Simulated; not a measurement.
# Bi4U2, r2SCAN: a self-consistent calculation at fixed positions

Program: an electronic-structure code (development build), plane waves with its own PAW datasets. The cell matches entry 9008334 of the Crystallography Open Database, at 1.018 times its volume per atom.

## Input

Lengths are in Å, energies in eV and positions fractional. Keys for the starting density, mixing and convergence are left out.

```yaml
crystal:
  lattice:
    - [4.47172224, 0.0, 0.0]
    - [0.0, 4.47172224, 0.0]
    - [0.0, 0.0, 8.96155269]
  atoms:
    - { symbol: Bi, position: [0.0, 0.0, 0.0] }
    - { symbol: Bi, position: [0.5, 0.5, 0.0] }
    - { symbol: Bi, position: [0.5, 0.0, 0.643] }
    - { symbol: Bi, position: [0.0, 0.5, 0.357] }
    - { symbol: U, position: [0.5, 0.0, 0.28], spin: 2.0 }
    - { symbol: U, position: [0.0, 0.5, 0.72], spin: -2.0 }
kpoints:
  mp_grid: { grid: [4, 4, 2], shift: [0.0, 0.0, 0.0] }
magnetization:
  spin_polarized: true
scf:
  occupations: { method: fermi_dirac }
hamiltonian:
  pseudopotentials: { kind: paw }
  xc: r2scan
basis:
  ecutwfc: 500
```

## Result

- Free energy: -77844.1680 eV per cell, -12974.0280 eV per atom (its zero depends on the PAW datasets)
- Energy extrapolated to zero smearing: -77844.0831 eV per cell
- Valence electrons: 88
- k-points at the start of the run: 20 (the crystal's symmetry wasn't imposed)
- Spin: collinear
- Total spin moment of the cell: about 0.0 μB

Electrons near each atom are the smooth valence density's integral over a sphere (radii in Å: Bi 1.40, U 1.40). The spheres may overlap, only waves up to 11 Å⁻¹ are summed, and the values aren't ionic charges. The spin moments are the program's own, from other spheres that don't overlap.

| Atom | Electrons | Spin moment, μB |
|---|---|---|
| Bi 1 | 12.95 | 0.02 |
| Bi 2 | 12.95 | -0.02 |
| Bi 3 | 13.03 | 0.08 |
| Bi 4 | 13.03 | -0.08 |
| U 5 | 10.85 | 2.47 |
| U 6 | 10.85 | -2.47 |

Long-wave Fourier components of the smooth valence density, as the integral over the cell of the density times exp(-iG·r), in electrons:

| h k l | d, Å | Re | Im |
|---|---|---|---|
| 0 0 1 | 8.962 | 5.69 | 0.00 |
| 0 0 2 | 4.481 | 0.43 | 0.00 |
| 0 1 1 | 4.001 | 0.00 | 0.41 |
| 0 1 -1 | 4.001 | 0.00 | -0.41 |
| 1 0 1 | 4.001 | 0.00 | -0.42 |
| 1 0 -1 | 4.001 | 0.00 | 0.42 |
| 0 1 2 | 3.165 | 0.00 | -12.1 |
| 0 1 -2 | 3.165 | 0.00 | 12.1 |
| 1 0 2 | 3.165 | 0.00 | 12.1 |
| 1 0 -2 | 3.165 | 0.00 | -12.1 |
| 1 1 0 | 3.162 | -11.8 | 0.00 |
| 1 -1 0 | 3.162 | -11.8 | 0.00 |
| 0 0 3 | 2.987 | 35.7 | 0.00 |
| 1 1 1 | 2.982 | 27.5 | 0.00 |

This state isn't known to be the ground state. An open f shell has many self-consistent states, and a run often ends in a higher one.
